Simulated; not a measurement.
# Ge2C2P2BH13, r2SCAN: a self-consistent calculation at fixed positions

Program: an electronic-structure code (development build), plane waves with its own PAW datasets. The system is an isolated atom, molecule or cluster in a periodic box.

## Input

Lengths are in Å, energies in eV and positions fractional. Keys for the starting density, mixing and convergence are left out.

```yaml
crystal:
  lattice:
    - [17.225821, 0.0, 0.0]
    - [0.0, 15.923334, 0.0]
    - [0.0, 0.0, 17.254071]
  atoms:
    - { symbol: Ge, position: [0.414596432, 0.480905876, 0.401991885] }
    - { symbol: C, position: [0.37582281, 0.60203916, 0.419964152] }
    - { symbol: P, position: [0.399714232, 0.40906383, 0.506054424] }
    - { symbol: Ge, position: [0.447202697, 0.503795611, 0.592521974] }
    - { symbol: P, position: [0.575117051, 0.479139655, 0.611101289] }
    - { symbol: C, position: [0.605603651, 0.491223219, 0.509346714] }
    - { symbol: B, position: [0.605757584, 0.585212205, 0.492782846] }
    - { symbol: H, position: [0.49059042, 0.484347295, 0.38026956] }
    - { symbol: H, position: [0.361397381, 0.443932064, 0.335090645] }
    - { symbol: H, position: [0.435542794, 0.631220152, 0.446971332] }
    - { symbol: H, position: [0.364585964, 0.627050652, 0.367612071] }
    - { symbol: H, position: [0.335640196, 0.601782651, 0.465305427] }
    - { symbol: H, position: [0.467377051, 0.363094678, 0.501658348] }
    - { symbol: H, position: [0.394318857, 0.498690434, 0.664909355] }
    - { symbol: H, position: [0.433008058, 0.590346349, 0.555945518] }
    - { symbol: H, position: [0.566994075, 0.394270969, 0.609350915] }
    - { symbol: H, position: [0.664359804, 0.464474607, 0.508561067] }
    - { symbol: H, position: [0.567963634, 0.456932806, 0.47244204] }
    - { symbol: H, position: [0.599636851, 0.609417751, 0.426599226] }
    - { symbol: H, position: [0.606388294, 0.636905322, 0.537566927] }
kpoints:
  mp_grid: { grid: [1, 1, 1], shift: [0.0, 0.0, 0.0] }
magnetization:
  spin_polarized: false
scf:
  occupations: { method: fixed }
  lower_state_search: "off"
hamiltonian:
  pseudopotentials: { kind: paw }
  xc: r2scan
basis:
  ecutwfc: 500
```

## Result

- Free energy: -10989.2365 eV per cell, -549.4618 eV per atom (its zero depends on the PAW datasets)
- Valence electrons: 62
- k-points at the start of the run: 1
- Spin: not polarised

Electrons near each atom are the smooth valence density's integral over a sphere (radii in Å: Ge 1.40, C 1.06, P 1.39, B 1.15, H 0.66). The spheres may overlap, only waves up to 11 Å⁻¹ are summed, and the values aren't ionic charges.

| Atom | Electrons |
|---|---|
| Ge 1 | 13.76 |
| C 2 | 4.41 |
| P 3 | 5.01 |
| Ge 4 | 13.54 |
| P 5 | 5.11 |
| C 6 | 4.60 |
| B 7 | 3.44 |
| H 8 | 0.82 |
| H 9 | 0.67 |
| H 10 | 0.74 |
| H 11 | 0.98 |
| H 12 | 0.93 |
| H 13 | 0.77 |
| H 14 | 0.68 |
| H 15 | 0.69 |
| H 16 | 0.80 |
| H 17 | 0.84 |
| H 18 | 0.91 |
| H 19 | 0.79 |
| H 20 | 0.86 |

Long-wave Fourier components of the smooth valence density, as its integral over the cell times exp(-iG·r), in electrons:

| h k l | d, Å | Re | Im |
|---|---|---|---|
| 0 0 1 | 17.254 | -52.4 | -0.15 |
| 1 0 0 | 17.226 | -51.5 | -11.9 |
| 0 1 0 | 15.923 | -56.4 | 0.70 |
| 1 0 1 | 12.191 | 38.2 | 8.11 |
| 1 0 -1 | 12.191 | 48.7 | 10.3 |
| 0 1 1 | 11.702 | 48.8 | -1.20 |
| 0 1 -1 | 11.702 | 46.0 | -0.33 |
| 1 1 0 | 11.693 | 46.7 | 10.7 |
| 1 -1 0 | 11.693 | 47.5 | 10.8 |
| 1 1 1 | 9.680 | -35.3 | -6.79 |
| 1 1 -1 | 9.680 | -42.7 | -9.29 |
| 1 -1 1 | 9.680 | -34.6 | -6.72 |
| 1 -1 -1 | 9.680 | -45.5 | -9.90 |
| 0 0 2 | 8.627 | 28.9 | 0.49 |

This state isn't known to be the ground state.
